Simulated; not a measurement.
# Eu4Mg8, PBE: a self-consistent calculation at fixed positions

Program: an electronic-structure code (development build), plane waves with its own PAW datasets. The cell is strained, with displaced atoms. It was generated, and needn't be a real material.

## Input

Lengths are in Å, energies in eV and positions fractional. Keys for the starting density, mixing and convergence are left out.

```yaml
crystal:
  lattice:
    - [3.237421, 5.607675, 0.043776]
    - [-3.206814, 5.590005, -0.119449]
    - [0.263965, -0.070654, 10.337855]
  atoms:
    - { symbol: Eu, position: [0.284755, 0.348435, 0.062914] }
    - { symbol: Eu, position: [0.609352, 0.652367, 0.557589] }
    - { symbol: Eu, position: [0.335881, 0.369872, 0.433044] }
    - { symbol: Eu, position: [0.6111, 0.685427, 0.942179] }
    - { symbol: Mg, position: [0.033048, 0.954486, 0.996899] }
    - { symbol: Mg, position: [0.003031, 0.022191, 0.522106] }
    - { symbol: Mg, position: [0.86842, 0.792608, 0.283674] }
    - { symbol: Mg, position: [0.152228, 0.754902, 0.774839] }
    - { symbol: Mg, position: [0.36186, 0.822257, 0.286915] }
    - { symbol: Mg, position: [0.161737, 0.185307, 0.726799] }
    - { symbol: Mg, position: [0.86099, 0.347384, 0.245691] }
    - { symbol: Mg, position: [0.628787, 0.186631, 0.790212] }
kpoints:
  mp_grid: { grid: [3, 3, 2], shift: [0.0, 0.5, 0.5] }
magnetization:
  spin_polarized: false
scf:
  occupations: { method: fermi_dirac }
  lower_state_search: "off"
hamiltonian:
  pseudopotentials: { kind: paw }
  xc: pbe
basis:
  ecutwfc: 420
```

## Result

- Free energy: -50428.7401 eV per cell, -4202.3950 eV per atom (its zero depends on the PAW datasets)
- Energy extrapolated to zero smearing: -50426.8757 eV per cell
- Valence electrons: 148
- k-points at the start of the run: 9
- Spin: not polarised

Electrons near each atom are the smooth valence density's integral over a sphere (radii in Å: Eu 1.40, Mg 1.40). The spheres may overlap, only waves up to 11 Å⁻¹ are summed, and the values aren't ionic charges.

| Atom | Electrons |
|---|---|
| Eu 1 | 14.67 |
| Eu 2 | 14.71 |
| Eu 3 | 14.69 |
| Eu 4 | 14.68 |
| Mg 5 | 8.91 |
| Mg 6 | 8.88 |
| Mg 7 | 8.84 |
| Mg 8 | 8.96 |
| Mg 9 | 8.86 |
| Mg 10 | 8.86 |
| Mg 11 | 8.84 |
| Mg 12 | 8.83 |

Long-wave Fourier components of the smooth valence density, as its integral over the cell times exp(-iG·r), in electrons:

| h k l | d, Å | Re | Im |
|---|---|---|---|
| 0 0 1 | 10.327 | -1.24 | 0.12 |
| 1 1 0 | 5.598 | 6.36 | -7.64 |
| 1 0 0 | 5.596 | -4.67 | -11.7 |
| 0 1 0 | 5.567 | -5.66 | 5.78 |
| 0 0 2 | 5.164 | 7.45 | 9.84 |
| 0 1 -1 | 5.008 | 2.93 | -8.88 |
| 1 0 1 | 4.999 | 1.28 | -5.42 |
| 1 1 -1 | 4.950 | -8.82 | -5.23 |
| 1 1 1 | 4.894 | -0.22 | 12.7 |
| 1 0 -1 | 4.845 | 3.48 | 2.97 |
| 0 1 1 | 4.799 | 1.55 | 9.76 |
| 0 1 -2 | 3.885 | -0.48 | 1.27 |
| 1 0 2 | 3.867 | -15.5 | -11.0 |
| 1 1 -2 | 3.822 | 8.42 | -4.46 |

This state isn't known to be the ground state.
